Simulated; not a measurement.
# Fe4Cr4As4, PBE: a self-consistent calculation at fixed positions

Program: an electronic-structure code (development build), plane waves with its own PAW datasets. The cell is a known structure type with other elements put in, then strained and with its atoms displaced. It was generated, and needn't be a real material.

## Input

Lengths are in Å, energies in eV and positions fractional. Keys for the starting density, mixing and convergence are left out.

```yaml
crystal:
  lattice:
    - [5.88892, 0.007832, 0.033285]
    - [0.004792, 3.603632, -0.022433]
    - [0.037993, -0.041849, 6.786936]
  atoms:
    - { symbol: Fe, position: [0.141436, 0.252517, 0.561021] }
    - { symbol: Fe, position: [0.354264, 0.750117, 0.061149] }
    - { symbol: Fe, position: [0.648385, 0.250091, 0.940499] }
    - { symbol: Fe, position: [0.857517, 0.751173, 0.429871] }
    - { symbol: Cr, position: [0.028164, 0.259256, 0.173988] }
    - { symbol: Cr, position: [0.473979, 0.749043, 0.664304] }
    - { symbol: Cr, position: [0.532128, 0.254648, 0.327182] }
    - { symbol: Cr, position: [0.975414, 0.753042, 0.823589] }
    - { symbol: As, position: [0.765306, 0.241445, 0.632498] }
    - { symbol: As, position: [0.728128, 0.758545, 0.123113] }
    - { symbol: As, position: [0.261479, 0.242346, 0.877436] }
    - { symbol: As, position: [0.234632, 0.767534, 0.372874] }
kpoints:
  mp_grid: { grid: [3, 5, 3], shift: [0.0, 0.0, 0.5] }
magnetization:
  spin_polarized: false
scf:
  occupations: { method: fermi_dirac, width: 0.014 }
  lower_state_search: "off"
hamiltonian:
  pseudopotentials: { kind: paw }
  xc: pbe
basis:
  ecutwfc: 420
```

## Result

- Free energy: -50857.4675 eV per cell, -4238.1223 eV per atom (its zero depends on the PAW datasets)
- Energy extrapolated to zero smearing: -50857.4618 eV per cell
- Valence electrons: 180
- k-points at the start of the run: 23
- Spin: not polarised

Electrons near each atom are the smooth valence density's integral over a sphere (radii in Å: Fe 1.40, Cr 1.40, As 1.40). The spheres may overlap, only waves up to 11 Å⁻¹ are summed, and the values aren't ionic charges.

| Atom | Electrons |
|---|---|
| Fe 1 | 16.59 |
| Fe 2 | 16.64 |
| Fe 3 | 16.65 |
| Fe 4 | 16.56 |
| Cr 5 | 13.63 |
| Cr 6 | 13.58 |
| Cr 7 | 13.61 |
| Cr 8 | 13.63 |
| As 9 | 15.00 |
| As 10 | 15.07 |
| As 11 | 14.97 |
| As 12 | 15.05 |

Long-wave Fourier components of the smooth valence density, as its integral over the cell times exp(-iG·r), in electrons:

| h k l | d, Å | Re | Im |
|---|---|---|---|
| 0 0 1 | 6.786 | 0.31 | -0.89 |
| 1 0 0 | 5.889 | 0.59 | 0.31 |
| 1 0 1 | 4.473 | -13.1 | 0.97 |
| 1 0 -1 | 4.423 | -13.0 | -0.33 |
| 0 1 0 | 3.603 | 2.10 | -0.03 |
| 0 0 2 | 3.393 | 11.4 | 0.07 |
| 0 1 -1 | 3.199 | -14.0 | -0.93 |
| 0 1 1 | 3.166 | 13.3 | -0.29 |
| 1 1 0 | 3.077 | 0.73 | -1.15 |
| 1 -1 0 | 3.070 | -0.82 | 0.66 |
| 1 0 2 | 2.954 | 6.77 | 0.32 |
| 2 0 0 | 2.944 | -15.0 | -2.28 |
| 1 0 -2 | 2.926 | -10.2 | -3.31 |
| 1 -1 1 | 2.814 | -3.56 | 0.20 |

This state isn't known to be the ground state.
